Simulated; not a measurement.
# BPt3La, HSE06: a self-consistent calculation at fixed positions

Program: an electronic-structure code (development build), plane waves with its own PAW datasets. The cell is a known structure type with other elements put in, at an estimated volume. It was generated, and needn't be a real material.

## Input

Lengths are in Å, energies in eV and positions fractional. Keys for the starting density, mixing and convergence are left out.

```yaml
crystal:
  lattice:
    - [4.248571, 0.0, 0.0]
    - [0.0, 4.248571, 0.0]
    - [0.0, 0.0, 4.248571]
  atoms:
    - { symbol: B, position: [0.5, 0.5, 0.5] }
    - { symbol: Pt, position: [0.0, 0.5, 0.5] }
    - { symbol: Pt, position: [0.5, 0.0, 0.5] }
    - { symbol: Pt, position: [0.5, 0.5, 0.0] }
    - { symbol: La, position: [0.0, 0.0, 0.0] }
kpoints:
  mp_grid: { grid: [3, 3, 3], shift: [0, 0, 0] }
magnetization:
  spin_polarized: false
scf:
  occupations: { method: cold, width: 0.0342 }
hamiltonian:
  pseudopotentials: { kind: paw }
  xc: hse06
basis:
  ecutwfc: 420
```

## Result

The hybrid ran on the mesh above. Its free energy and density were then corrected to a 4×4×4 mesh, by adding the change that a PBE run showed between the two meshes.

- Free energy: -43989.2580 eV per cell, -8797.8516 eV per atom (its zero depends on the PAW datasets)
- Valence electrons: 68
- k-points at the start of the run: 4
- Spin: not polarised

Electrons near each atom are the smooth valence density's integral over a sphere (radii in Å: B 1.15, Pt 1.40, La 1.40). The spheres may overlap, only waves up to 11 Å⁻¹ are summed, and the values aren't ionic charges.

| Atom | Electrons |
|---|---|
| B 1 | 3.44 |
| Pt 2 | 17.33 |
| Pt 3 | 17.33 |
| Pt 4 | 17.33 |
| La 5 | 8.35 |

Long-wave Fourier components of the smooth valence density, as the integral over the cell of the density times exp(-iG·r), in electrons:

| h k l | d, Å | Re | Im |
|---|---|---|---|
| 0 0 1 | 4.249 | -9.48 | 0.00 |
| 0 1 0 | 4.249 | -9.48 | 0.00 |
| 1 0 0 | 4.249 | -9.48 | 0.00 |
| 0 1 1 | 3.004 | -5.64 | 0.00 |
| 0 1 -1 | 3.004 | -5.64 | 0.00 |
| 1 0 1 | 3.004 | -5.64 | 0.00 |
| 1 0 -1 | 3.004 | -5.64 | 0.00 |
| 1 1 0 | 3.004 | -5.64 | 0.00 |
| 1 -1 0 | 3.004 | -5.64 | 0.00 |
| 1 1 1 | 2.453 | 27.8 | 0.00 |
| 1 1 -1 | 2.453 | 27.8 | 0.00 |
| 1 -1 1 | 2.453 | 27.8 | 0.00 |
| 1 -1 -1 | 2.453 | 27.8 | 0.00 |
| 0 0 2 | 2.124 | 23.5 | 0.00 |

This state isn't known to be the ground state.
